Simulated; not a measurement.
# GeOs2S4Ba, r2SCAN: a self-consistent calculation at fixed positions

Program: an electronic-structure code (development build), plane waves with its own PAW datasets. The cell is a known structure type with other elements put in, at an estimated volume. It was generated, and needn't be a real material.

## Input

Lengths are in Å, energies in eV and positions fractional. Keys for the starting density, mixing and convergence are left out.

```yaml
crystal:
  lattice:
    - [-3.38231995, 3.38231995, 3.97130369]
    - [3.38231995, -3.38231995, 3.97130369]
    - [3.38231995, 3.38231995, -3.97130369]
  atoms:
    - { symbol: Ge, position: [0.5, 0.5, 0.0] }
    - { symbol: Os, position: [0.75, 0.25, 0.5] }
    - { symbol: Os, position: [0.25, 0.75, 0.5] }
    - { symbol: S, position: [0.5323, 0.5323, 0.3766] }
    - { symbol: S, position: [0.4677, 0.8443, 0.0] }
    - { symbol: S, position: [0.1557, 0.1557, 0.6234] }
    - { symbol: S, position: [0.8443, 0.4677, 0.0] }
    - { symbol: Ba, position: [0.0, 0.0, 0.0] }
kpoints:
  mp_grid: { grid: [4, 4, 4], shift: [0.0, 0.0, 0.0] }
magnetization:
  spin_polarized: false
scf:
  occupations: { method: fermi_dirac, width: 0.0666 }
  lower_state_search: "off"
hamiltonian:
  pseudopotentials: { kind: paw }
  xc: r2scan
basis:
  ecutwfc: 500
```

## Result

- Free energy: -36685.7484 eV per cell, -4585.7185 eV per atom (its zero depends on the PAW datasets)
- Energy extrapolated to zero smearing: -36685.7014 eV per cell
- Valence electrons: 80
- k-points at the start of the run: 13
- Spin: not polarised

Electrons near each atom are the smooth valence density's integral over a sphere (radii in Å: Ge 1.40, Os 1.40, S 1.32, Ba 1.40). The spheres may overlap, only waves up to 11 Å⁻¹ are summed, and the values aren't ionic charges.

| Atom | Electrons |
|---|---|
| Ge 1 | 13.53 |
| Os 2 | 14.47 |
| Os 3 | 14.47 |
| S 4 | 5.44 |
| S 5 | 5.44 |
| S 6 | 5.44 |
| S 7 | 5.44 |
| Ba 8 | 7.34 |

Long-wave Fourier components of the smooth valence density, as its integral over the cell times exp(-iG·r), in electrons:

| h k l | d, Å | Re | Im |
|---|---|---|---|
| 1 0 -1 | 5.150 | -9.16 | 0.00 |
| 0 1 0 | 5.150 | -9.16 | 0.00 |
| 0 1 -1 | 5.150 | -9.16 | 0.00 |
| 1 0 0 | 5.150 | -9.16 | 0.00 |
| 0 0 1 | 4.783 | -5.03 | 0.00 |
| 1 -1 0 | 4.783 | -5.03 | 0.00 |
| 1 1 -1 | 3.971 | -12.2 | 0.00 |
| 1 -1 1 | 3.382 | 25.8 | 0.00 |
| 1 -1 -1 | 3.382 | 25.8 | 0.00 |
| 0 2 -1 | 3.055 | 31.0 | 8.49 |
| 1 1 -2 | 3.055 | 31.0 | -8.49 |
| 2 0 -1 | 3.055 | 31.0 | 8.49 |
| 1 1 0 | 3.055 | 31.0 | -8.49 |
| 0 1 1 | 2.827 | -4.87 | 5.06 |

This state isn't known to be the ground state.
